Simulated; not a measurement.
# TiNaS2, a composed functional: a self-consistent calculation at fixed positions

Program: an electronic-structure code (development build), plane waves with its own PAW datasets. The cell is strained, with displaced atoms. It was generated, and needn't be a real material.

## Input

Lengths are in Å, energies in eV and positions fractional. Keys for the starting density, mixing and convergence are left out.

```yaml
crystal:
  lattice:
    - [1.668723, 3.014266, 0.004449]
    - [-1.739385, 3.055062, 0.010016]
    - [-1.726838, 1.048464, 6.925245]
  atoms:
    - { symbol: Ti, position: [0.021237, 0.963385, 0.001326], spin: 1.0 }
    - { symbol: Na, position: [0.499588, 0.017962, 0.485092] }
    - { symbol: S, position: [0.279656, 0.444512, 0.836208] }
    - { symbol: S, position: [0.747081, 0.515707, 0.192801] }
kpoints:
  mp_grid: { grid: [6, 6, 3], shift: [0, 0, 0] }
magnetization:
  spin_polarized: true
scf:
  occupations: { method: fermi_dirac }
hamiltonian:
  pseudopotentials: { kind: paw }
  xc:
    exchange: pbe
    correlation: pbe
    exx: [{ coeff: 0.198, omega: 0.644 }, { coeff: 0.085 }]
basis:
  ecutwfc: 420
```

## Result

- Free energy: -5795.6932 eV per cell, -1448.9233 eV per atom (its zero depends on the PAW datasets)
- Energy extrapolated to zero smearing: -5795.6849 eV per cell
- Valence electrons: 33
- k-points at the start of the run: 56
- Spin: collinear
- Total spin moment of the cell: about 1.0 μB

Electrons near each atom are the smooth valence density's integral over a sphere (radii in Å: Ti 1.40, Na 1.40, S 1.32). The spheres may overlap, only waves up to 11 Å⁻¹ are summed, and the values aren't ionic charges. The spin moments are the program's own, from other spheres that don't overlap.

| Atom | Electrons | Spin moment, μB |
|---|---|---|
| Ti 1 | 11.45 | 0.61 |
| Na 2 | 8.25 | 0.01 |
| S 3 | 5.67 | 0.00 |
| S 4 | 5.58 | -0.01 |

Long-wave Fourier components of the smooth valence density, as its integral over the cell times exp(-iG·r), in electrons:

| h k l | d, Å | Re | Im |
|---|---|---|---|
| 0 0 1 | 6.920 | 6.99 | -1.30 |
| 0 0 2 | 3.460 | 10.7 | 1.95 |
| 1 1 0 | 3.000 | 0.01 | 1.42 |
| 0 1 1 | 2.973 | -0.76 | 1.70 |
| 1 1 1 | 2.916 | 8.83 | 0.80 |
| 1 0 0 | 2.912 | -0.03 | -0.93 |
| 0 1 0 | 2.879 | 8.53 | 0.27 |
| 1 0 -1 | 2.830 | 8.83 | -1.52 |
| 1 1 -1 | 2.614 | 16.0 | -0.12 |
| 0 1 2 | 2.604 | 15.7 | 1.64 |
| 1 0 1 | 2.559 | 15.6 | -0.88 |
| 1 1 2 | 2.455 | -2.42 | 0.38 |
| 0 1 -1 | 2.427 | -2.13 | 2.23 |
| 1 0 -2 | 2.401 | -2.32 | 0.17 |

This state isn't known to be the ground state.
